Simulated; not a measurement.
# SnLuPd2, r2SCAN: a self-consistent calculation at fixed positions

Program: an electronic-structure code (development build), plane waves with its own PAW datasets. The cell is strained, with displaced atoms. It was generated, and needn't be a real material.

## Input

Lengths are in Å, energies in eV and positions fractional. Keys for the starting density, mixing and convergence are left out.

```yaml
crystal:
  lattice:
    - [0.047077, 3.456087, 3.396297]
    - [3.487621, 0.140244, 3.30313]
    - [3.462735, 3.338035, 0.16513]
  atoms:
    - { symbol: Sn, position: [0.526861, 0.519618, 0.471065] }
    - { symbol: Lu, position: [0.007921, 0.010938, 0.991227] }
    - { symbol: Pd, position: [0.234104, 0.273686, 0.232374] }
    - { symbol: Pd, position: [0.751454, 0.731549, 0.772561] }
kpoints:
  mp_grid: { grid: [5, 5, 5], shift: [0.0, 0.0, 0.0] }
magnetization:
  spin_polarized: false
scf:
  occupations: { method: fermi_dirac, width: 0.0174 }
  lower_state_search: "off"
hamiltonian:
  pseudopotentials: { kind: paw }
  xc: r2scan
basis:
  ecutwfc: 500
```

## Result

- Free energy: -34757.2051 eV per cell, -8689.3013 eV per atom (its zero depends on the PAW datasets)
- Energy extrapolated to zero smearing: -34757.2042 eV per cell
- Valence electrons: 75
- k-points at the start of the run: 63
- Spin: not polarised

Electrons near each atom are the smooth valence density's integral over a sphere (radii in Å: Sn 1.40, Lu 1.40, Pd 1.40). The spheres may overlap, only waves up to 11 Å⁻¹ are summed, and the values aren't ionic charges.

| Atom | Electrons |
|---|---|
| Sn 1 | 12.35 |
| Lu 2 | 22.95 |
| Pd 3 | 17.40 |
| Pd 4 | 17.41 |

Long-wave Fourier components of the smooth valence density, as its integral over the cell times exp(-iG·r), in electrons:

| h k l | d, Å | Re | Im |
|---|---|---|---|
| 1 1 1 | 4.002 | 8.37 | -0.17 |
| 1 0 0 | 3.929 | 11.3 | 0.76 |
| 0 1 0 | 3.776 | 6.00 | -0.07 |
| 0 0 1 | 3.739 | 13.1 | -0.73 |
| 0 1 1 | 3.451 | 1.78 | 1.12 |
| 1 0 1 | 3.319 | 2.22 | -0.52 |
| 1 1 0 | 3.259 | 1.40 | -5.39 |
| 2 1 1 | 2.422 | 40.0 | -2.36 |
| 1 1 2 | 2.399 | 39.8 | 0.29 |
| 1 2 1 | 2.395 | 39.6 | -3.49 |
| 1 -1 0 | 2.386 | 39.5 | 1.13 |
| 1 0 -1 | 2.345 | 38.6 | -2.55 |
| 0 1 -1 | 2.240 | 36.3 | -3.52 |
| 1 2 2 | 2.094 | 8.22 | -0.72 |

This state isn't known to be the ground state.
